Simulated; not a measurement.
# F6MgPd, PBE: a self-consistent calculation at fixed positions

Program: an electronic-structure code (development build), plane waves with its own PAW datasets. The cell is strained, with displaced atoms. It was generated, and needn't be a real material.

## Input

Lengths are in Å, energies in eV and positions fractional. Keys for the starting density, mixing and convergence are left out.

```yaml
crystal:
  lattice:
    - [2.564145, 4.383427, 0.035963]
    - [-2.446966, 4.315774, 0.044213]
    - [-0.046503, -2.857968, 4.4892]
  atoms:
    - { symbol: F, position: [0.231732, 0.647946, 0.769438] }
    - { symbol: F, position: [0.909218, 0.235192, 0.773322] }
    - { symbol: F, position: [0.609399, 0.901216, 0.764721] }
    - { symbol: F, position: [0.769608, 0.378841, 0.232392] }
    - { symbol: F, position: [0.094613, 0.753418, 0.223285] }
    - { symbol: F, position: [0.363655, 0.074893, 0.208319] }
    - { symbol: Mg, position: [0.503056, 0.482386, 0.486658] }
    - { symbol: Pd, position: [0.992777, 0.004312, 0.018581] }
kpoints:
  mp_grid: { grid: [4, 5, 4], shift: [0.5, 0.5, 0.5] }
magnetization:
  spin_polarized: false
scf:
  occupations: { method: fermi_dirac }
  lower_state_search: "off"
hamiltonian:
  pseudopotentials: { kind: paw }
  xc: pbe
basis:
  ecutwfc: 420
```

## Result

- Free energy: -13745.8540 eV per cell, -1718.2318 eV per atom (its zero depends on the PAW datasets)
- Energy extrapolated to zero smearing: -13745.8540 eV per cell
- Valence electrons: 70
- k-points at the start of the run: 40
- Spin: not polarised

Electrons near each atom are the smooth valence density's integral over a sphere (radii in Å: F 0.96, Mg 1.40, Pd 1.40). The spheres may overlap, only waves up to 11 Å⁻¹ are summed, and the values aren't ionic charges.

| Atom | Electrons |
|---|---|
| F 1 | 6.74 |
| F 2 | 6.74 |
| F 3 | 6.70 |
| F 4 | 6.79 |
| F 5 | 6.83 |
| F 6 | 6.77 |
| Mg 7 | 9.19 |
| Pd 8 | 19.01 |

Long-wave Fourier components of the smooth valence density, as its integral over the cell times exp(-iG·r), in electrons:

| h k l | d, Å | Re | Im |
|---|---|---|---|
| 0 0 1 | 4.515 | 11.7 | -2.00 |
| 1 0 0 | 4.186 | 8.81 | -0.10 |
| 1 1 -1 | 4.118 | 7.72 | 0.87 |
| 0 1 0 | 4.105 | 8.87 | 0.30 |
| 1 1 0 | 3.690 | 23.9 | -1.47 |
| 1 0 -1 | 3.675 | 23.3 | 1.11 |
| 0 1 -1 | 3.605 | 24.2 | 0.34 |
| 1 0 1 | 2.690 | 14.8 | -1.82 |
| 0 1 1 | 2.674 | 14.9 | 0.45 |
| 1 1 -2 | 2.648 | 13.5 | 2.30 |
| 2 1 -1 | 2.539 | 2.63 | 0.94 |
| 1 -1 0 | 2.505 | 0.84 | -0.59 |
| 1 2 -1 | 2.480 | 3.08 | 0.90 |
| 1 1 1 | 2.319 | 1.21 | -2.02 |

This state isn't known to be the ground state.
